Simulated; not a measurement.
# Ag4P8, a composed functional: a self-consistent calculation at fixed positions

Program: an electronic-structure code (development build), plane waves with its own PAW datasets. The cell matches entry 1509504 of the Crystallography Open Database, at 0.972 times its volume per atom.

## Input

Lengths are in Å, energies in eV and positions fractional. Keys for the starting density, mixing and convergence are left out.

```yaml
crystal:
  lattice:
    - [6.157243, 0.0, 0.0]
    - [0.0, 5.010318, 0.0]
    - [3.076888, 0.0, 7.091095]
  atoms:
    - { symbol: Ag, position: [0.74008, 0.45036, 0.39671] }
    - { symbol: Ag, position: [0.75992, 0.95036, 0.10329] }
    - { symbol: Ag, position: [0.25992, 0.54964, 0.60329] }
    - { symbol: Ag, position: [0.24008, 0.04964, 0.89671] }
    - { symbol: P, position: [0.5782, 0.7688, 0.6989] }
    - { symbol: P, position: [0.9218, 0.2688, 0.8011] }
    - { symbol: P, position: [0.4218, 0.2312, 0.3011] }
    - { symbol: P, position: [0.0782, 0.7312, 0.1989] }
    - { symbol: P, position: [0.8274, 0.0953, 0.5828] }
    - { symbol: P, position: [0.6726, 0.5953, 0.9172] }
    - { symbol: P, position: [0.1726, 0.9047, 0.4172] }
    - { symbol: P, position: [0.3274, 0.4047, 0.0828] }
kpoints:
  mp_grid: { grid: [3, 4, 3], shift: [0.0, 0.5, 0.5] }
magnetization:
  spin_polarized: false
scf:
  occupations: { method: fermi_dirac }
  lower_state_search: "off"
hamiltonian:
  pseudopotentials: { kind: paw }
  xc: { exchange: { rpbe: 0.86, slater: 0.14 }, correlation: pbe }
basis:
  ecutwfc: 420
```

## Result

- Free energy: -36303.1041 eV per cell, -3025.2587 eV per atom (its zero depends on the PAW datasets)
- Energy extrapolated to zero smearing: -36303.1029 eV per cell
- Valence electrons: 116
- k-points at the start of the run: 10
- Spin: not polarised

Electrons near each atom are the smooth valence density's integral over a sphere (radii in Å: Ag 1.40, P 1.39). The spheres may overlap, only waves up to 11 Å⁻¹ are summed, and the values aren't ionic charges.

| Atom | Electrons |
|---|---|
| Ag 1 | 18.17 |
| Ag 2 | 18.17 |
| Ag 3 | 18.17 |
| Ag 4 | 18.17 |
| P 5 | 4.87 |
| P 6 | 4.87 |
| P 7 | 4.87 |
| P 8 | 4.87 |
| P 9 | 4.96 |
| P 10 | 4.96 |
| P 11 | 4.96 |
| P 12 | 4.96 |

Long-wave Fourier components of the smooth valence density, as its integral over the cell times exp(-iG·r), in electrons:

| h k l | d, Å | Re | Im |
|---|---|---|---|
| 1 0 1 | 5.647 | 28.6 | 0.00 |
| 0 1 1 | 4.092 | 37.2 | 0.00 |
| 0 1 -1 | 4.092 | 37.2 | 0.00 |
| 1 0 -1 | 3.750 | -24.2 | 0.00 |
| 1 1 0 | 3.748 | 6.22 | 0.00 |
| 1 -1 0 | 3.748 | 6.22 | 0.00 |
| 1 1 1 | 3.748 | -6.51 | 0.00 |
| 1 -1 1 | 3.748 | 6.51 | 0.00 |
| 0 0 2 | 3.546 | 12.3 | 0.00 |
| 1 1 -1 | 3.002 | -21.7 | 0.00 |
| 1 -1 -1 | 3.002 | 21.7 | 0.00 |
| 1 1 2 | 3.002 | 53.6 | 0.00 |
| 1 -1 2 | 3.002 | 53.6 | 0.00 |
| 0 1 2 | 2.894 | 15.2 | 0.00 |

This state isn't known to be the ground state.
